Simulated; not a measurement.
# Sn2Ge2Ir2, r2SCANh: a self-consistent calculation at fixed positions

Program: an electronic-structure code (development build), plane waves with its own PAW datasets. The cell is a known structure type with other elements put in, then strained and with its atoms displaced. It was generated, and needn't be a real material.

## Input

Lengths are in Å, energies in eV and positions fractional. Keys for the starting density, mixing and convergence are left out.

```yaml
crystal:
  lattice:
    - [2.09369, 3.620469, -0.039034]
    - [-2.022458, 3.579343, -0.070316]
    - [0.065528, -0.132245, 8.605158]
  atoms:
    - { symbol: Sn, position: [0.34342, 0.336331, 0.251577] }
    - { symbol: Sn, position: [0.665996, 0.658417, 0.752501] }
    - { symbol: Ge, position: [0.999776, 0.002443, 0.002405] }
    - { symbol: Ge, position: [0.996616, 0.001537, 0.50266] }
    - { symbol: Ir, position: [0.331041, 0.324499, 0.751844] }
    - { symbol: Ir, position: [0.66906, 0.672734, 0.251213] }
kpoints:
  mp_grid: { grid: [3, 3, 1], shift: [0, 0, 0] }
magnetization:
  spin_polarized: false
scf:
  occupations: { method: fermi_dirac, width: 0.0344 }
hamiltonian:
  pseudopotentials: { kind: paw }
  xc: r2scanh
basis:
  ecutwfc: 500
```

## Result

The hybrid ran on the mesh above. Its free energy and density were then corrected to a 5×5×2 mesh, by adding the change that an r2SCAN run showed between the two meshes.

- Free energy: -44571.7293 eV per cell, -7428.6216 eV per atom (its zero depends on the PAW datasets)
- Valence electrons: 90
- k-points at the start of the run: 5
- Spin: not polarised

Electrons near each atom are the smooth valence density's integral over a sphere (radii in Å: Sn 1.40, Ge 1.40, Ir 1.40). The spheres may overlap, only waves up to 11 Å⁻¹ are summed, and the values aren't ionic charges.

| Atom | Electrons |
|---|---|
| Sn 1 | 12.81 |
| Sn 2 | 12.81 |
| Ge 3 | 12.51 |
| Ge 4 | 12.51 |
| Ir 5 | 16.34 |
| Ir 6 | 16.34 |

Long-wave Fourier components of the smooth valence density, as its integral over the cell times exp(-iG·r), in electrons:

| h k l | d, Å | Re | Im |
|---|---|---|---|
| 0 0 1 | 8.601 | 0.14 | 0.02 |
| 0 0 2 | 4.301 | -24.2 | 0.31 |
| 1 0 0 | 3.604 | -0.23 | 0.53 |
| 1 1 0 | 3.598 | -0.10 | -0.03 |
| 0 1 0 | 3.542 | 0.51 | -0.51 |
| 1 1 -1 | 3.356 | 2.53 | 0.07 |
| 1 0 -1 | 3.326 | -4.32 | -0.65 |
| 1 0 1 | 3.322 | 4.24 | 0.27 |
| 0 1 -1 | 3.308 | -4.68 | 0.01 |
| 1 1 1 | 3.284 | -2.53 | -0.63 |
| 0 1 1 | 3.242 | 4.46 | -0.11 |
| 0 0 3 | 2.867 | -0.25 | 0.06 |
| 1 1 -2 | 2.802 | 35.4 | 0.94 |
| 0 1 -2 | 2.773 | 34.8 | 0.93 |

This state isn't known to be the ground state.
